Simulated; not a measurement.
# Ti3Au, HSE06: a self-consistent calculation at fixed positions

Program: an electronic-structure code (development build), plane waves with its own PAW datasets. The cell is a known structure type with other elements put in, at an estimated volume. It was generated, and needn't be a real material.

## Input

Lengths are in Å, energies in eV and positions fractional. Keys for the starting density, mixing and convergence are left out.

```yaml
crystal:
  lattice:
    - [4.058337, 0.0, 0.0]
    - [0.0, 4.058337, 0.0]
    - [0.0, 0.0, 4.058337]
  atoms:
    - { symbol: Ti, position: [0.0, 0.5, 0.5], spin: 1.0 }
    - { symbol: Ti, position: [0.5, 0.0, 0.5], spin: 1.0 }
    - { symbol: Ti, position: [0.5, 0.5, 0.0], spin: 1.0 }
    - { symbol: Au, position: [0.0, 0.0, 0.0] }
kpoints:
  mp_grid: { grid: [5, 5, 5], shift: [0, 0, 0] }
magnetization:
  spin_polarized: true
scf:
  occupations: { method: fermi_dirac, width: 0.1134 }
hamiltonian:
  pseudopotentials: { kind: paw }
  xc: hse06
basis:
  ecutwfc: 420
```

## Result

- Free energy: -20650.3664 eV per cell, -5162.5916 eV per atom (its zero depends on the PAW datasets)
- Energy extrapolated to zero smearing: -20650.3212 eV per cell
- Valence electrons: 55
- k-points at the start of the run: 10
- Spin: collinear
- Total spin moment of the cell: about 3.4 μB

Electrons near each atom are the smooth valence density's integral over a sphere (radii in Å: Ti 1.40, Au 1.40). The spheres may overlap, only waves up to 11 Å⁻¹ are summed, and the values aren't ionic charges. The spin moments are the program's own, from other spheres that don't overlap.

| Atom | Electrons | Spin moment, μB |
|---|---|---|
| Ti 1 | 10.89 | 0.91 |
| Ti 2 | 10.89 | 0.91 |
| Ti 3 | 10.89 | 0.91 |
| Au 4 | 18.15 | 0.04 |

Long-wave Fourier components of the smooth valence density, as its integral over the cell times exp(-iG·r), in electrons:

| h k l | d, Å | Re | Im |
|---|---|---|---|
| 0 0 1 | 4.058 | 5.56 | 0.00 |
| 0 1 0 | 4.058 | 5.56 | 0.00 |
| 1 0 0 | 4.058 | 5.56 | 0.00 |
| 0 1 1 | 2.870 | 4.31 | 0.00 |
| 0 1 -1 | 2.870 | 4.31 | 0.00 |
| 1 0 1 | 2.870 | 4.31 | 0.00 |
| 1 0 -1 | 2.870 | 4.31 | 0.00 |
| 1 1 0 | 2.870 | 4.31 | 0.00 |
| 1 -1 0 | 2.870 | 4.31 | 0.00 |
| 1 1 1 | 2.343 | 26.0 | 0.00 |
| 1 1 -1 | 2.343 | 26.0 | 0.00 |
| 1 -1 1 | 2.343 | 26.0 | 0.00 |
| 1 -1 -1 | 2.343 | 26.0 | 0.00 |
| 0 0 2 | 2.029 | 21.7 | 0.00 |

This state isn't known to be the ground state.
